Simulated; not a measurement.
# BaB2O5Cu, PBE: a self-consistent calculation at fixed positions

Program: an electronic-structure code (development build), plane waves with its own PAW datasets. The cell matches entry 1510883 of the Crystallography Open Database, at 1.047 times its volume per atom.

## Input

Lengths are in Å, energies in eV and positions fractional. Keys for the starting density, mixing and convergence are left out.

```yaml
crystal:
  lattice:
    - [3.292665, 4.653396, 0.0]
    - [3.292665, -4.653396, 0.0]
    - [0.431301, 0.0, -4.009303]
  atoms:
    - { symbol: Ba, position: [0.0, 0.0, 0.0] }
    - { symbol: B, position: [0.4879, 0.8705, 0.6] }
    - { symbol: B, position: [0.1295, 0.5121, 0.4] }
    - { symbol: O, position: [0.238, 0.762, 0.5] }
    - { symbol: O, position: [0.5411, 0.0853, 0.757] }
    - { symbol: O, position: [0.9147, 0.4589, 0.243] }
    - { symbol: O, position: [0.6666, 0.7608, 0.535] }
    - { symbol: O, position: [0.2392, 0.3334, 0.465] }
    - { symbol: Cu, position: [0.5898, 0.4102, 0.5] }
kpoints:
  mp_grid: { grid: [4, 4, 5], shift: [0.5, 0.5, 0.5] }
magnetization:
  spin_polarized: false
scf:
  occupations: { method: fermi_dirac }
  lower_state_search: "off"
hamiltonian:
  pseudopotentials: { kind: paw }
  xc: pbe
basis:
  ecutwfc: 420
```

## Result

- Free energy: -15730.9915 eV per cell, -1747.8879 eV per atom (its zero depends on the PAW datasets)
- Energy extrapolated to zero smearing: -15730.9275 eV per cell
- Valence electrons: 65
- k-points at the start of the run: 26
- Spin: not polarised

Electrons near each atom are the smooth valence density's integral over a sphere (radii in Å: Ba 1.40, B 1.15, O 0.95, Cu 1.40). The spheres may overlap, only waves up to 11 Å⁻¹ are summed, and the values aren't ionic charges.

| Atom | Electrons |
|---|---|
| Ba 1 | 7.34 |
| B 2 | 5.11 |
| B 3 | 5.11 |
| O 4 | 5.94 |
| O 5 | 5.83 |
| O 6 | 5.83 |
| O 7 | 5.85 |
| O 8 | 5.85 |
| Cu 9 | 18.95 |

Long-wave Fourier components of the smooth valence density, as its integral over the cell times exp(-iG·r), in electrons:

| h k l | d, Å | Re | Im |
|---|---|---|---|
| 0 1 0 | 5.355 | -11.0 | -5.52 |
| 1 0 0 | 5.355 | -11.0 | 5.52 |
| 1 -1 0 | 4.653 | 3.55 | -10.3 |
| 0 0 1 | 4.009 | -28.4 | 0.00 |
| 0 1 1 | 3.353 | 17.6 | 12.4 |
| 1 0 1 | 3.353 | 17.6 | -12.4 |
| 1 1 0 | 3.274 | 6.80 | 0.00 |
| 0 1 -1 | 3.083 | 19.0 | -8.57 |
| 1 0 -1 | 3.083 | 19.0 | 8.57 |
| 1 -1 1 | 3.037 | -4.62 | 7.39 |
| 1 -1 -1 | 3.037 | -4.62 | 7.39 |
| 1 -2 0 | 2.804 | 4.60 | 13.9 |
| 2 -1 0 | 2.804 | 4.60 | 13.9 |
| 1 1 1 | 2.680 | -11.5 | 0.00 |

This state isn't known to be the ground state.
